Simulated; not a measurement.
# Zn2CuAs2O8, a composed functional: a self-consistent calculation at fixed positions

Program: an electronic-structure code (development build), plane waves with its own PAW datasets. The cell is strained, with displaced atoms. It was generated, and needn't be a real material.

## Input

Lengths are in Å, energies in eV and positions fractional. Keys for the starting density, mixing and convergence are left out.

```yaml
crystal:
  lattice:
    - [5.194192, 0.000603, -0.020484]
    - [0.481296, 6.846321, 0.004299]
    - [-2.088331, -1.787693, 4.672461]
  atoms:
    - { symbol: Zn, position: [0.226309, 0.180031, 0.741965] }
    - { symbol: Zn, position: [0.78093, 0.801486, 0.252888] }
    - { symbol: Cu, position: [0.486954, 0.487236, 0.475937] }
    - { symbol: As, position: [0.894347, 0.28396, 0.151022] }
    - { symbol: As, position: [0.159641, 0.738478, 0.849592] }
    - { symbol: O, position: [0.195305, 0.342999, 0.129011] }
    - { symbol: O, position: [0.790122, 0.658085, 0.847794] }
    - { symbol: O, position: [0.892787, 0.123478, 0.331429] }
    - { symbol: O, position: [0.127683, 0.874453, 0.659951] }
    - { symbol: O, position: [0.665272, 0.169326, 0.758549] }
    - { symbol: O, position: [0.346271, 0.843134, 0.235975] }
    - { symbol: O, position: [0.728784, 0.522669, 0.272369] }
    - { symbol: O, position: [0.271689, 0.474633, 0.72946] }
kpoints:
  mp_grid: { grid: [4, 3, 4], shift: [0.5, 0.5, 0.5] }
magnetization:
  spin_polarized: false
scf:
  occupations: { method: fermi_dirac }
  lower_state_search: "off"
hamiltonian:
  pseudopotentials: { kind: paw }
  xc:
    exchange: { pbe: { weight: 1.0, kappa: 1.139, mu: 0.1012 } }
    correlation: pbe
basis:
  ecutwfc: 420
```

## Result

- Free energy: -27151.0153 eV per cell, -2088.5396 eV per atom (its zero depends on the PAW datasets)
- Energy extrapolated to zero smearing: -27150.9597 eV per cell
- Valence electrons: 121
- k-points at the start of the run: 24
- Spin: not polarised

Electrons near each atom are the smooth valence density's integral over a sphere (radii in Å: Zn 1.40, Cu 1.40, As 1.40, O 0.95). The spheres may overlap, only waves up to 11 Å⁻¹ are summed, and the values aren't ionic charges.

| Atom | Electrons |
|---|---|
| Zn 1 | 11.28 |
| Zn 2 | 11.27 |
| Cu 3 | 18.75 |
| As 4 | 15.81 |
| As 5 | 15.84 |
| O 6 | 5.78 |
| O 7 | 5.54 |
| O 8 | 5.70 |
| O 9 | 5.88 |
| O 10 | 5.51 |
| O 11 | 5.54 |
| O 12 | 5.66 |
| O 13 | 5.63 |

Long-wave Fourier components of the smooth valence density, as its integral over the cell times exp(-iG·r), in electrons:

| h k l | d, Å | Re | Im |
|---|---|---|---|
| 0 1 0 | 6.395 | -16.8 | -0.94 |
| 1 0 0 | 4.771 | 6.67 | -4.23 |
| 0 0 1 | 4.666 | -2.36 | -2.13 |
| 0 1 -1 | 4.639 | 12.0 | -2.87 |
| 1 0 -1 | 4.271 | -9.56 | 0.62 |
| 1 1 -1 | 4.065 | 3.12 | -5.75 |
| 1 -1 0 | 3.977 | 15.2 | 0.63 |
| 1 1 0 | 3.687 | 17.9 | -2.64 |
| 0 1 1 | 3.256 | 4.93 | 4.82 |
| 0 2 -1 | 3.229 | -50.0 | 2.40 |
| 0 2 0 | 3.198 | -16.0 | 4.14 |
| 1 -1 -1 | 3.194 | -40.0 | 5.30 |
| 1 2 -1 | 2.947 | 18.0 | 2.04 |
| 1 -1 1 | 2.884 | -4.87 | -1.46 |

This state isn't known to be the ground state.
